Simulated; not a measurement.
# SmO2, r2SCAN0: a self-consistent calculation at fixed positions

Program: an electronic-structure code (development build), plane waves with its own PAW datasets. The cell is a known structure type with other elements put in, then strained and with its atoms displaced. It was generated, and needn't be a real material.

## Input

Lengths are in Å, energies in eV and positions fractional. Keys for the starting density, mixing and convergence are left out.

```yaml
crystal:
  lattice:
    - [0.037516, 2.595744, 2.667744]
    - [2.694032, 0.011133, 2.694127]
    - [2.676027, 2.604122, 0.029138]
  atoms:
    - { symbol: Sm, position: [0.976766, 0.982677, 0.017968], spin: 5.0 }
    - { symbol: O, position: [0.274913, 0.203109, 0.24702] }
    - { symbol: O, position: [0.685669, 0.844379, 0.72532] }
kpoints:
  mp_grid: { grid: [4, 4, 4], shift: [0, 0, 0] }
magnetization:
  spin_polarized: true
scf:
  occupations: { method: cold, width: 0.0382 }
hamiltonian:
  pseudopotentials: { kind: paw }
  xc: r2scan0
basis:
  ecutwfc: 500
```

## Result

The hybrid ran on the mesh above. Its free energy and density were then corrected to a 6×6×6 mesh, by adding the change that an r2SCAN run showed between the two meshes.

- Free energy: -9394.2225 eV per cell, -3131.4075 eV per atom (its zero depends on the PAW datasets)
- Valence electrons: 28
- k-points at the start of the run: 36
- Spin: collinear
- Total spin moment of the cell: about 4.0 μB

Electrons near each atom are the smooth valence density's integral over a sphere (radii in Å: Sm 1.40, O 0.95). The spheres may overlap, only waves up to 11 Å⁻¹ are summed, and the values aren't ionic charges. The spin moments are the program's own, from other spheres that don't overlap.

| Atom | Electrons | Spin moment, μB |
|---|---|---|
| Sm 1 | 13.84 | 4.38 |
| O 2 | 5.78 | -0.28 |
| O 3 | 5.79 | -0.27 |

Long-wave Fourier components of the smooth valence density, as its integral over the cell times exp(-iG·r), in electrons:

| h k l | d, Å | Re | Im |
|---|---|---|---|
| 1 1 1 | 3.080 | 7.78 | 1.18 |
| 0 1 0 | 3.062 | 12.6 | 0.35 |
| 0 0 1 | 3.036 | 7.95 | -1.01 |
| 1 0 0 | 3.023 | 5.95 | 0.93 |
| 1 1 0 | 2.666 | -1.06 | 2.12 |
| 0 1 1 | 2.666 | -0.34 | 0.46 |
| 1 0 1 | 2.594 | -0.32 | -1.39 |
| 1 2 1 | 1.905 | 9.20 | 0.70 |
| 1 1 2 | 1.866 | 9.75 | 0.94 |
| 1 0 -1 | 1.866 | 9.56 | 1.29 |
| 2 1 1 | 1.860 | 9.43 | 2.20 |
| 0 1 -1 | 1.858 | 8.77 | -0.16 |
| 1 -1 0 | 1.852 | 8.20 | 1.26 |
| 1 2 2 | 1.616 | 4.97 | 0.43 |

This state isn't known to be the ground state. A hybrid can settle in a wrong state on a partly filled d or f shell, so these values are doubtful.
